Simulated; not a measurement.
# Zn2C2O6, a composed functional: a self-consistent calculation at fixed positions

Program: an electronic-structure code (development build), plane waves with its own PAW datasets. The cell matches entry 9000099 of the Crystallography Open Database, at 1.042 times its volume per atom.

## Input

Lengths are in Å, energies in eV and positions fractional. Keys for the starting density, mixing and convergence are left out.

```yaml
crystal:
  lattice:
    - [4.717794, 0.0, 0.0]
    - [-2.358897, 4.085736, 0.0]
    - [-2.358897, 1.361912, 5.07829]
  atoms:
    - { symbol: Zn, position: [0.0, 0.0, 0.0] }
    - { symbol: Zn, position: [0.5, 0.5, 0.5] }
    - { symbol: C, position: [0.25, 0.75, 0.75] }
    - { symbol: C, position: [0.75, 0.25, 0.25] }
    - { symbol: O, position: [0.5264, 0.75, 0.75] }
    - { symbol: O, position: [0.25, 0.0264, 0.75] }
    - { symbol: O, position: [0.9736, 0.4736, 0.75] }
    - { symbol: O, position: [0.4736, 0.25, 0.25] }
    - { symbol: O, position: [0.75, 0.9736, 0.25] }
    - { symbol: O, position: [0.0264, 0.5264, 0.25] }
kpoints:
  mp_grid: { grid: [5, 5, 4], shift: [0.5, 0.5, 0.0] }
magnetization:
  spin_polarized: false
scf:
  occupations: { method: fermi_dirac, width: 0.0114 }
  lower_state_search: "off"
hamiltonian:
  pseudopotentials: { kind: paw }
  xc: { exchange: r2scan, correlation: pbesol }
basis:
  ecutwfc: 500
```

## Result

- Free energy: -10585.8483 eV per cell, -1058.5848 eV per atom (its zero depends on the PAW datasets)
- Energy extrapolated to zero smearing: -10585.8483 eV per cell
- Valence electrons: 68
- k-points at the start of the run: 33
- Spin: not polarised

Electrons near each atom are the smooth valence density's integral over a sphere (radii in Å: Zn 1.40, C 1.06, O 0.95). The spheres may overlap, only waves up to 11 Å⁻¹ are summed, and the values aren't ionic charges.

| Atom | Electrons |
|---|---|
| Zn 1 | 11.29 |
| Zn 2 | 11.29 |
| C 3 | 5.72 |
| C 4 | 5.72 |
| O 5 | 5.98 |
| O 6 | 5.98 |
| O 7 | 5.98 |
| O 8 | 5.98 |
| O 9 | 5.98 |
| O 10 | 5.98 |

Long-wave Fourier components of the smooth valence density, as its integral over the cell times exp(-iG·r), in electrons:

| h k l | d, Å | Re | Im |
|---|---|---|---|
| 1 0 -1 | 3.600 | 6.94 | 0.00 |
| 1 -1 0 | 3.600 | 6.94 | 0.00 |
| 0 1 1 | 3.600 | 6.94 | 0.00 |
| 1 -1 -2 | 2.786 | 25.4 | 0.00 |
| 0 1 -1 | 2.786 | 25.4 | 0.00 |
| 1 0 1 | 2.786 | 25.4 | 0.00 |
| 0 0 2 | 2.539 | -11.7 | 0.00 |
| 2 -1 -1 | 2.359 | 7.96 | 0.00 |
| 1 1 0 | 2.359 | 7.96 | 0.00 |
| 1 -2 -1 | 2.359 | 7.96 | 0.00 |
| 2 -1 0 | 2.139 | -15.3 | 0.00 |
| 2 -1 -2 | 2.139 | 15.3 | 0.00 |
| 1 1 1 | 2.139 | 15.3 | 0.00 |
| 1 1 -1 | 2.139 | -15.3 | 0.00 |

This state isn't known to be the ground state.
